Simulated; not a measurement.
# NdPd2, a composed functional: a self-consistent calculation at fixed positions

Program: an electronic-structure code (development build), plane waves with its own PAW datasets. The cell matches entry 1542014 of the Crystallography Open Database, at 1.044 times its volume per atom.

## Input

Lengths are in Å, energies in eV and positions fractional. Keys for the starting density, mixing and convergence are left out.

```yaml
crystal:
  lattice:
    - [-2.0914477, 2.0914477, 5.00953454]
    - [2.0914477, -2.0914477, 5.00953454]
    - [2.0914477, 2.0914477, -5.00953454]
  atoms:
    - { symbol: Nd, position: [0.0, 0.0, 0.0] }
    - { symbol: Pd, position: [0.75, 0.25, 0.5] }
    - { symbol: Pd, position: [0.25, 0.75, 0.5] }
kpoints:
  mp_grid: { grid: [5, 5, 6], shift: [0.5, 0.5, 0.5] }
magnetization:
  spin_polarized: false
scf:
  occupations: { method: fermi_dirac }
hamiltonian:
  pseudopotentials: { kind: paw }
  xc: { exchange: r2scan, correlation: pbesol }
basis:
  ecutwfc: 500
```

## Result

- Free energy: -21341.1980 eV per cell, -7113.7327 eV per atom (its zero depends on the PAW datasets)
- Energy extrapolated to zero smearing: -21340.9789 eV per cell
- Valence electrons: 50
- k-points at the start of the run: 75 (the crystal's symmetry wasn't imposed)
- Spin: not polarised

Electrons near each atom are the smooth valence density's integral over a sphere (radii in Å: Nd 1.40, Pd 1.40). The spheres may overlap, only waves up to 11 Å⁻¹ are summed, and the values aren't ionic charges.

| Atom | Electrons |
|---|---|
| Nd 1 | 11.38 |
| Pd 2 | 17.11 |
| Pd 3 | 17.11 |

Long-wave Fourier components of the smooth valence density, as its integral over the cell times exp(-iG·r), in electrons:

| h k l | d, Å | Re | Im |
|---|---|---|---|
| 1 1 -1 | 5.010 | -20.7 | 0.00 |
| 1 0 -1 | 3.860 | 8.44 | 0.00 |
| 0 1 0 | 3.860 | 8.44 | 0.00 |
| 0 1 -1 | 3.860 | 8.43 | 0.00 |
| 1 0 0 | 3.860 | 8.43 | 0.00 |
| 0 0 1 | 2.958 | -16.5 | 0.00 |
| 1 -1 0 | 2.958 | -16.5 | 0.00 |
| 1 2 -2 | 2.610 | 5.44 | 0.00 |
| 1 2 -1 | 2.610 | 5.45 | 0.00 |
| 2 1 -2 | 2.610 | 5.45 | 0.00 |
| 2 1 -1 | 2.610 | 5.44 | 0.00 |
| 0 2 -1 | 2.547 | 25.4 | 0.00 |
| 1 1 -2 | 2.547 | 25.4 | 0.00 |
| 2 0 -1 | 2.547 | 25.4 | 0.00 |

This state isn't known to be the ground state.
